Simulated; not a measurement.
# Ir4Gd4Ge4, a composed functional: a self-consistent calculation at fixed positions

Program: an electronic-structure code (development build), plane waves with its own PAW datasets. The cell is a known structure type with other elements put in, then strained and with its atoms displaced. It was generated, and needn't be a real material.

## Input

Lengths are in Å, energies in eV and positions fractional. Keys for the starting density, mixing and convergence are left out.

```yaml
crystal:
  lattice:
    - [7.698481, -0.039608, 0.065697]
    - [-0.024128, 4.730873, 0.023322]
    - [0.074269, 0.043279, 8.76109]
  atoms:
    - { symbol: Ir, position: [0.141833, 0.218187, 0.099148] }
    - { symbol: Ir, position: [0.352792, 0.71848, 0.548189] }
    - { symbol: Ir, position: [0.662675, 0.246934, 0.396678] }
    - { symbol: Ir, position: [0.876085, 0.823781, 0.922434] }
    - { symbol: Gd, position: [0.993199, 0.193271, 0.674327] }
    - { symbol: Gd, position: [0.477262, 0.738692, 0.156482] }
    - { symbol: Gd, position: [0.544683, 0.221824, 0.82842] }
    - { symbol: Gd, position: [0.972806, 0.751834, 0.320596] }
    - { symbol: Ge, position: [0.28772, 0.249141, 0.369167] }
    - { symbol: Ge, position: [0.217732, 0.813165, 0.920285] }
    - { symbol: Ge, position: [0.765759, 0.197585, 0.111861] }
    - { symbol: Ge, position: [0.765701, 0.755588, 0.606718] }
kpoints:
  mp_grid: { grid: [3, 4, 2], shift: [0.5, 0.5, 0.5] }
magnetization:
  spin_polarized: false
scf:
  occupations: { method: fermi_dirac, width: 0.1189 }
  lower_state_search: "off"
hamiltonian:
  pseudopotentials: { kind: paw }
  xc: { exchange: pbe, correlation: none }
basis:
  ecutwfc: 420
```

## Result

- Free energy: -101143.3268 eV per cell, -8428.6106 eV per atom (its zero depends on the PAW datasets)
- Energy extrapolated to zero smearing: -101142.1045 eV per cell
- Valence electrons: 196
- k-points at the start of the run: 12
- Spin: not polarised

Electrons near each atom are the smooth valence density's integral over a sphere (radii in Å: Ir 1.40, Gd 1.40, Ge 1.40). The spheres may overlap, only waves up to 11 Å⁻¹ are summed, and the values aren't ionic charges.

| Atom | Electrons |
|---|---|
| Ir 1 | 15.70 |
| Ir 2 | 15.49 |
| Ir 3 | 15.60 |
| Ir 4 | 15.72 |
| Gd 5 | 15.79 |
| Gd 6 | 15.73 |
| Gd 7 | 15.71 |
| Gd 8 | 15.72 |
| Ge 9 | 12.76 |
| Ge 10 | 12.88 |
| Ge 11 | 12.93 |
| Ge 12 | 12.79 |

Long-wave Fourier components of the smooth valence density, as its integral over the cell times exp(-iG·r), in electrons:

| h k l | d, Å | Re | Im |
|---|---|---|---|
| 0 0 1 | 8.760 | 3.74 | -9.82 |
| 1 0 0 | 7.697 | 6.10 | 5.84 |
| 1 0 1 | 5.832 | 0.09 | 2.20 |
| 1 0 -1 | 5.734 | 13.8 | -6.78 |
| 0 1 0 | 4.731 | 21.8 | -0.52 |
| 0 0 2 | 4.380 | 6.84 | 0.47 |
| 0 1 1 | 4.180 | 7.62 | 6.04 |
| 0 1 -1 | 4.145 | 20.4 | -7.96 |
| 1 -1 0 | 4.049 | 6.10 | 0.67 |
| 1 1 0 | 4.012 | 17.0 | 9.11 |
| 2 0 0 | 3.849 | -5.80 | 8.31 |
| 1 0 2 | 3.835 | 1.16 | -11.1 |
| 1 0 -2 | 3.779 | -5.88 | -2.98 |
| 1 -1 1 | 3.676 | -0.83 | 0.56 |

This state isn't known to be the ground state.
